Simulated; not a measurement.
# Zn2Cu6S6, PBE +U: a self-consistent calculation at fixed positions

Program: an electronic-structure code (development build), plane waves with its own PAW datasets. The cell is a slab in vacuum. It was generated, and needn't be a real material.

## Input

Lengths are in Å, energies in eV and positions fractional. Keys for the starting density, mixing and convergence are left out.

```yaml
crystal:
  lattice:
    - [7.708287, 0.0, 0.0]
    - [-2.257872, 5.891318, 0.0]
    - [0.0, 0.0, 21.22247697]
  atoms:
    - { symbol: Zn, position: [0.57265, 0.106141, 0.59948125] }
    - { symbol: Zn, position: [0.057594, 0.596044, 0.59880583] }
    - { symbol: Cu, position: [0.225261, 0.637461, 0.48498968], spin: 1.0 }
    - { symbol: Cu, position: [0.533966, 0.013582, 0.40051875], spin: 1.0 }
    - { symbol: Cu, position: [0.786973, 0.502323, 0.457933], spin: 1.0 }
    - { symbol: Cu, position: [0.78616, 0.003735, 0.51749915], spin: 1.0 }
    - { symbol: Cu, position: [0.220342, 0.13696, 0.48647245], spin: 1.0 }
    - { symbol: Cu, position: [0.543716, 0.517908, 0.56907106], spin: 1.0 }
    - { symbol: S, position: [0.064598, 0.814745, 0.41985134] }
    - { symbol: S, position: [0.469223, 0.018192, 0.51191598] }
    - { symbol: S, position: [0.876239, 0.20635, 0.41534648] }
    - { symbol: S, position: [0.884304, 0.702642, 0.55871207] }
    - { symbol: S, position: [0.076085, 0.327177, 0.55719709] }
    - { symbol: S, position: [0.4673, 0.505206, 0.459876] }
kpoints:
  mp_grid: { grid: [3, 3, 1], shift: [0.5, 0.0, 0.0] }
magnetization:
  spin_polarized: true
scf:
  occupations: { method: fermi_dirac, width: 0.1416 }
  lower_state_search: "off"
hamiltonian:
  pseudopotentials: { kind: paw }
  xc: pbe
  hubbard:
    projectors: all-electron-ortho-atomic
    sites: [{ species: Cu, l: d, u_eff: 3.83 }]
efield:
  axis: 3
  dipole_correction: true
  amplitude: 0.262
basis:
  ecutwfc: 420
```

## Result

- Free energy: -51792.6198 eV per cell, -3699.4728 eV per atom (its zero depends on the PAW datasets)
- Energy extrapolated to zero smearing: -51792.2899 eV per cell
- Valence electrons: 174
- k-points at the start of the run: 5
- Spin: collinear, with every site's spin moment under 0.01 μB

Electrons near each atom are the smooth valence density's integral over a sphere (radii in Å: Zn 1.40, Cu 1.40, S 1.32). The spheres may overlap, only waves up to 11 Å⁻¹ are summed, and the values aren't ionic charges.

| Atom | Electrons |
|---|---|
| Zn 1 | 11.31 |
| Zn 2 | 12.10 |
| Cu 3 | 18.51 |
| Cu 4 | 18.08 |
| Cu 5 | 18.37 |
| Cu 6 | 18.37 |
| Cu 7 | 18.44 |
| Cu 8 | 18.21 |
| S 9 | 5.11 |
| S 10 | 5.52 |
| S 11 | 5.10 |
| S 12 | 5.63 |
| S 13 | 5.55 |
| S 14 | 5.23 |

Long-wave Fourier components of the smooth valence density, as its integral over the cell times exp(-iG·r), in electrons:

| h k l | d, Å | Re | Im |
|---|---|---|---|
| 0 0 1 | 21.223 | -159 | 1.67 |
| 0 0 2 | 10.611 | 120 | -2.31 |
| 1 0 0 | 7.198 | -13.1 | 9.90 |
| 0 0 3 | 7.074 | -71.0 | 1.24 |
| 1 0 1 | 6.816 | 9.32 | -5.92 |
| 1 0 -1 | 6.816 | 10.6 | -9.28 |
| 1 0 2 | 5.957 | 0.15 | -0.09 |
| 1 0 -2 | 5.957 | -3.79 | 3.00 |
| 0 1 0 | 5.891 | -0.94 | -0.57 |
| 0 1 1 | 5.677 | 0.68 | -12.1 |
| 0 1 -1 | 5.677 | 3.42 | 12.6 |
| 1 -1 0 | 5.658 | -20.7 | -5.28 |
| 1 -1 1 | 5.467 | 14.1 | 11.3 |
| 1 -1 -1 | 5.467 | 15.8 | -3.16 |

This state isn't known to be the ground state.
